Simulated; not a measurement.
# Tb, PBE: a self-consistent calculation at fixed positions

Program: an electronic-structure code (development build), plane waves with its own PAW datasets. The cell is a known structure type with other elements put in, then strained and with its atoms displaced. It was generated, and needn't be a real material.

## Input

Lengths are in Å, energies in eV and positions fractional. Keys for the starting density, mixing and convergence are left out.

```yaml
crystal:
  lattice:
    - [-0.017063, 2.489105, 2.519053]
    - [2.485806, 0.008744, 2.493246]
    - [2.494239, 2.471731, 0.000311]
  atoms:
    - { symbol: Tb, position: [0.918881, 0.027623, 0.035823] }
kpoints:
  mp_grid: { grid: [6, 6, 6], shift: [0.5, 0.5, 0.0] }
magnetization:
  spin_polarized: false
scf:
  occupations: { method: fermi_dirac }
  lower_state_search: "off"
hamiltonian:
  pseudopotentials: { kind: paw }
  xc: pbe
basis:
  ecutwfc: 420
```

## Result

- Free energy: -9938.7470 eV per cell, -9938.7470 eV per atom (its zero depends on the PAW datasets)
- Energy extrapolated to zero smearing: -9938.3548 eV per cell
- Valence electrons: 19
- k-points at the start of the run: 108
- Spin: not polarised

Electrons near each atom are the smooth valence density's integral over a sphere (radii in Å: Tb 1.40). The spheres may overlap, only waves up to 11 Å⁻¹ are summed, and the values aren't ionic charges.

| Atom | Electrons |
|---|---|
| Tb 1 | 16.92 |

Long-wave Fourier components of the smooth valence density, as its integral over the cell times exp(-iG·r), in electrons:

| h k l | d, Å | Re | Im |
|---|---|---|---|
| 1 0 0 | 2.902 | 9.88 | 5.52 |
| 1 1 1 | 2.876 | 11.2 | 1.25 |
| 0 0 1 | 2.875 | 10.9 | -2.51 |
| 0 1 0 | 2.863 | 11.0 | -1.93 |
| 1 1 0 | 2.506 | 9.46 | 3.30 |
| 0 1 1 | 2.498 | 9.20 | -3.88 |
| 1 0 1 | 2.476 | 9.51 | 2.78 |
| 1 0 -1 | 1.778 | 4.85 | 4.38 |
| 2 1 1 | 1.770 | 5.28 | 3.77 |
| 1 -1 0 | 1.762 | 4.99 | 4.06 |
| 1 2 1 | 1.760 | 6.41 | -0.40 |
| 1 1 2 | 1.756 | 6.35 | -0.73 |
| 0 1 -1 | 1.752 | 6.36 | 0.33 |
| 2 1 0 | 1.518 | 3.20 | 3.61 |

This state isn't known to be the ground state.
